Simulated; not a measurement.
# Pr3VP, PBE: a self-consistent calculation at fixed positions

Program: an electronic-structure code (development build), plane waves with its own PAW datasets. The cell is a known structure type with other elements put in, at an estimated volume. It was generated, and needn't be a real material.

## Input

Lengths are in Å, energies in eV and positions fractional. Keys for the starting density, mixing and convergence are left out.

```yaml
crystal:
  lattice:
    - [4.95855721, 0.0, 0.0]
    - [0.0, 4.95855721, 0.0]
    - [0.0, 0.0, 4.95855721]
  atoms:
    - { symbol: Pr, position: [0.5, 0.5, 0.0], spin: 2.0 }
    - { symbol: Pr, position: [0.0, 0.5, 0.5], spin: -2.0 }
    - { symbol: Pr, position: [0.5, 0.0, 0.5], spin: 2.0 }
    - { symbol: V, position: [0.0, 0.0, 0.0], spin: -2.0 }
    - { symbol: P, position: [0.5, 0.5, 0.5], spin: 0.0 }
kpoints:
  mp_grid: { grid: [4, 4, 4], shift: [0.5, 0.5, 0.5] }
magnetization:
  spin_polarized: true
scf:
  occupations: { method: fermi_dirac, width: 0.0372 }
hamiltonian:
  pseudopotentials: { kind: paw }
  xc: pbe
basis:
  ecutwfc: 420
```

## Result

- Free energy: -24469.7092 eV per cell, -4893.9418 eV per atom (its zero depends on the PAW datasets)
- Energy extrapolated to zero smearing: -24469.6712 eV per cell
- Valence electrons: 57
- k-points at the start of the run: 32 (the crystal's symmetry wasn't imposed)
- Spin: collinear
- Total spin moment of the cell: about -1.1 μB

Electrons near each atom are the smooth valence density's integral over a sphere (radii in Å: Pr 1.40, V 1.40, P 1.39). The spheres may overlap, only waves up to 11 Å⁻¹ are summed, and the values aren't ionic charges. The spin moments are the program's own, from other spheres that don't overlap.

| Atom | Electrons | Spin moment, μB |
|---|---|---|
| Pr 1 | 10.74 | 1.73 |
| Pr 2 | 10.74 | -1.69 |
| Pr 3 | 10.74 | 1.73 |
| V 4 | 11.72 | -2.92 |
| P 5 | 5.69 | -0.02 |

Long-wave Fourier components of the smooth valence density, as its integral over the cell times exp(-iG·r), in electrons:

| h k l | d, Å | Re | Im |
|---|---|---|---|
| 0 0 1 | 4.959 | -2.07 | 0.00 |
| 0 1 0 | 4.959 | -2.07 | 0.00 |
| 1 0 0 | 4.959 | -2.08 | 0.00 |
| 0 1 1 | 3.506 | 4.92 | 0.00 |
| 0 1 -1 | 3.506 | 4.93 | 0.00 |
| 1 0 1 | 3.506 | 4.93 | 0.00 |
| 1 0 -1 | 3.506 | 4.92 | 0.00 |
| 1 1 0 | 3.506 | 4.92 | 0.00 |
| 1 -1 0 | 3.506 | 4.93 | 0.00 |
| 1 1 1 | 2.863 | 22.0 | 0.00 |
| 1 1 -1 | 2.863 | 22.0 | 0.00 |
| 1 -1 1 | 2.863 | 22.0 | 0.00 |
| 1 -1 -1 | 2.863 | 22.0 | 0.00 |
| 0 0 2 | 2.479 | 20.5 | 0.00 |

A later search on this cell and these settings reached a state 2.4 meV per atom lower, so the state above isn't the ground state. An open f shell has many self-consistent states, and a run often ends in a higher one.
